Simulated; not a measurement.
# H8Ru2Pb4, a composed functional: a self-consistent calculation at fixed positions

Program: an electronic-structure code (development build), plane waves with its own PAW datasets. The cell is a known structure type with other elements put in, at an estimated volume. It was generated, and needn't be a real material.

## Input

Lengths are in Å, energies in eV and positions fractional. Keys for the starting density, mixing and convergence are left out.

```yaml
crystal:
  lattice:
    - [3.92430363, 4.71186713, 0.0]
    - [3.92430363, -4.71186713, 0.0]
    - [0.0, 0.0, -5.40429218]
  atoms:
    - { symbol: H, position: [0.277, 0.723, 0.515] }
    - { symbol: H, position: [0.723, 0.277, 0.015] }
    - { symbol: H, position: [0.723, 0.277, 0.485] }
    - { symbol: H, position: [0.277, 0.723, 0.985] }
    - { symbol: Ru, position: [0.135, 0.865, 0.75] }
    - { symbol: Ru, position: [0.865, 0.135, 0.25] }
    - { symbol: H, position: [0.8779, 0.6541, 0.75] }
    - { symbol: H, position: [0.1221, 0.3459, 0.25] }
    - { symbol: H, position: [0.6541, 0.8779, 0.25] }
    - { symbol: H, position: [0.3459, 0.1221, 0.75] }
    - { symbol: Pb, position: [0.649, 0.931, 0.75] }
    - { symbol: Pb, position: [0.351, 0.069, 0.25] }
    - { symbol: Pb, position: [0.931, 0.649, 0.25] }
    - { symbol: Pb, position: [0.069, 0.351, 0.75] }
kpoints:
  mp_grid: { grid: [3, 3, 4], shift: [0.5, 0.5, 0.5] }
magnetization:
  spin_polarized: false
scf:
  occupations: { method: fermi_dirac }
  lower_state_search: "off"
hamiltonian:
  pseudopotentials: { kind: paw }
  xc:
    exchange: { pbe: { weight: 1.0, kappa: 0.748, mu: 0.2503 } }
    correlation: pbesol
basis:
  ecutwfc: 420
```

## Result

- Free energy: -59824.8029 eV per cell, -4273.2002 eV per atom (its zero depends on the PAW datasets)
- Energy extrapolated to zero smearing: -59824.7390 eV per cell
- Valence electrons: 96
- k-points at the start of the run: 8
- Spin: not polarised

Electrons near each atom are the smooth valence density's integral over a sphere (radii in Å: H 0.66, Ru 1.40, Pb 1.40). The spheres may overlap, only waves up to 11 Å⁻¹ are summed, and the values aren't ionic charges.

| Atom | Electrons |
|---|---|
| H 1 | 0.61 |
| H 2 | 0.61 |
| H 3 | 0.61 |
| H 4 | 0.61 |
| Ru 5 | 15.13 |
| Ru 6 | 15.13 |
| H 7 | 0.64 |
| H 8 | 0.64 |
| H 9 | 0.64 |
| H 10 | 0.64 |
| Pb 11 | 11.98 |
| Pb 12 | 11.98 |
| Pb 13 | 11.98 |
| Pb 14 | 11.98 |

Long-wave Fourier components of the smooth valence density, as its integral over the cell times exp(-iG·r), in electrons:

| h k l | d, Å | Re | Im |
|---|---|---|---|
| 0 1 0 | 6.031 | 25.6 | 0.00 |
| 1 0 0 | 6.031 | 25.6 | 0.00 |
| 1 -1 0 | 4.712 | -14.3 | 0.00 |
| 0 1 1 | 4.025 | -11.2 | 0.00 |
| 0 1 -1 | 4.025 | 11.2 | 0.00 |
| 1 0 1 | 4.025 | 11.2 | 0.00 |
| 1 0 -1 | 4.025 | -11.2 | 0.00 |
| 1 1 0 | 3.924 | -9.27 | 0.00 |
| 1 -1 1 | 3.551 | -9.31 | 0.00 |
| 1 -1 -1 | 3.551 | 9.31 | 0.00 |
| 0 2 0 | 3.015 | -0.28 | 0.00 |
| 2 0 0 | 3.015 | -0.28 | 0.00 |
| 1 -2 0 | 2.916 | -20.8 | 0.00 |
| 2 -1 0 | 2.916 | -20.8 | 0.00 |

This state isn't known to be the ground state.
